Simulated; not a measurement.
# Co2Os4, PBE: a self-consistent calculation at fixed positions

Program: an electronic-structure code (development build), plane waves with its own PAW datasets. The cell is a known structure type with other elements put in, then strained and with its atoms displaced. It was generated, and needn't be a real material.

## Input

Lengths are in Å, energies in eV and positions fractional. Keys for the starting density, mixing and convergence are left out.

```yaml
crystal:
  lattice:
    - [-0.019989, 4.38913, 0.145715]
    - [4.079667, -2.212116, -0.068773]
    - [-0.004612, -0.144466, -4.505362]
  atoms:
    - { symbol: Co, position: [0.233865, 0.021461, 0.763418] }
    - { symbol: Co, position: [0.776652, 0.004744, 0.236115] }
    - { symbol: Os, position: [0.887124, 0.351507, 0.76458] }
    - { symbol: Os, position: [0.101428, 0.684015, 0.243149] }
    - { symbol: Os, position: [0.44351, 0.337101, 0.221369] }
    - { symbol: Os, position: [0.543966, 0.682076, 0.774299] }
kpoints:
  mp_grid: { grid: [5, 5, 4], shift: [0.5, 0.5, 0.5] }
magnetization:
  spin_polarized: false
scf:
  occupations: { method: fermi_dirac }
  lower_state_search: "off"
hamiltonian:
  pseudopotentials: { kind: paw }
  xc: pbe
basis:
  ecutwfc: 420
```

## Result

- Free energy: -55788.0980 eV per cell, -9298.0163 eV per atom (its zero depends on the PAW datasets)
- Energy extrapolated to zero smearing: -55787.9639 eV per cell
- Valence electrons: 98
- k-points at the start of the run: 50
- Spin: not polarised

Electrons near each atom are the smooth valence density's integral over a sphere (radii in Å: Co 1.39, Os 1.40). The spheres may overlap, only waves up to 11 Å⁻¹ are summed, and the values aren't ionic charges.

| Atom | Electrons |
|---|---|
| Co 1 | 17.20 |
| Co 2 | 17.17 |
| Os 3 | 15.11 |
| Os 4 | 15.10 |
| Os 5 | 15.15 |
| Os 6 | 15.13 |

Long-wave Fourier components of the smooth valence density, as its integral over the cell times exp(-iG·r), in electrons:

| h k l | d, Å | Re | Im |
|---|---|---|---|
| 0 0 1 | 4.498 | 8.23 | 0.02 |
| 0 1 0 | 4.069 | 6.15 | -0.41 |
| 1 -1 0 | 3.873 | 0.59 | -1.22 |
| 1 0 0 | 3.844 | -0.01 | -0.33 |
| 0 1 -1 | 3.022 | -1.03 | 0.29 |
| 1 -1 -1 | 3.020 | -4.36 | 1.03 |
| 0 1 1 | 3.014 | 1.17 | -1.53 |
| 1 0 -1 | 3.010 | -9.76 | 1.66 |
| 1 -1 1 | 2.856 | 7.54 | -0.76 |
| 1 0 1 | 2.841 | 6.86 | -1.31 |
| 1 -2 0 | 2.316 | 10.5 | 1.75 |
| 1 1 0 | 2.297 | 5.76 | -0.39 |
| 0 0 2 | 2.249 | -44.7 | 0.22 |
| 2 -1 0 | 2.191 | -41.2 | -3.86 |

This state isn't known to be the ground state.
